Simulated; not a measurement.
# CoBr4, PBE: a self-consistent calculation at fixed positions

Program: an electronic-structure code (development build), plane waves with its own PAW datasets. The system is an isolated atom, molecule or cluster in a periodic box.

## Input

Lengths are in Å, energies in eV and positions fractional. Keys for the starting density, mixing and convergence are left out.

```yaml
crystal:
  lattice:
    - [10.514719, 0.0, 0.0]
    - [0.0, 10.514719, 0.0]
    - [0.0, 0.0, 10.514719]
  atoms:
    - { symbol: Co, position: [0.5, 0.5, 0.5] }
    - { symbol: Br, position: [0.632373083, 0.632373083, 0.632373083] }
    - { symbol: Br, position: [0.632373083, 0.367626917, 0.367626917] }
    - { symbol: Br, position: [0.367626917, 0.632373083, 0.367626917] }
    - { symbol: Br, position: [0.367626917, 0.367626917, 0.632373083] }
kpoints:
  mp_grid: { grid: [1, 1, 1], shift: [0.0, 0.0, 0.0] }
magnetization:
  spin_polarized: false
scf:
  occupations: { method: fermi_dirac }
  lower_state_search: "off"
hamiltonian:
  pseudopotentials: { kind: paw }
  xc: pbe
total_charge: 1
basis:
  ecutwfc: 420
```

## Result

- Free energy: -16252.1194 eV per cell, -3250.4239 eV per atom (its zero depends on the PAW datasets)
- Energy extrapolated to zero smearing: -16251.9645 eV per cell
- Valence electrons: 44
- k-points at the start of the run: 1
- Spin: not polarised

Electrons near each atom are the smooth valence density's integral over a sphere (radii in Å: Co 1.39, Br 1.40). The spheres may overlap, only waves up to 11 Å⁻¹ are summed, and the values aren't ionic charges.

| Atom | Electrons |
|---|---|
| Co 1 | 16.23 |
| Br 2 | 5.79 |
| Br 3 | 5.79 |
| Br 4 | 5.79 |
| Br 5 | 5.79 |

Long-wave Fourier components of the smooth valence density, as its integral over the cell times exp(-iG·r), in electrons:

| h k l | d, Å | Re | Im |
|---|---|---|---|
| 0 0 1 | 10.515 | -33.4 | 0.00 |
| 0 1 0 | 10.515 | -33.4 | 0.00 |
| 1 0 0 | 10.515 | -33.4 | 0.00 |
| 0 1 1 | 7.435 | 26.6 | 0.00 |
| 0 1 -1 | 7.435 | 26.6 | 0.00 |
| 1 0 1 | 7.435 | 26.6 | 0.00 |
| 1 0 -1 | 7.435 | 26.6 | 0.00 |
| 1 1 0 | 7.435 | 26.6 | 0.00 |
| 1 -1 0 | 7.435 | 26.6 | 0.00 |
| 1 1 1 | 6.071 | -22.1 | -8.60 |
| 1 1 -1 | 6.071 | -22.1 | 8.60 |
| 1 -1 1 | 6.071 | -22.1 | 8.60 |
| 1 -1 -1 | 6.071 | -22.1 | -8.60 |
| 0 0 2 | 5.257 | 13.4 | 0.00 |

This state isn't known to be the ground state.
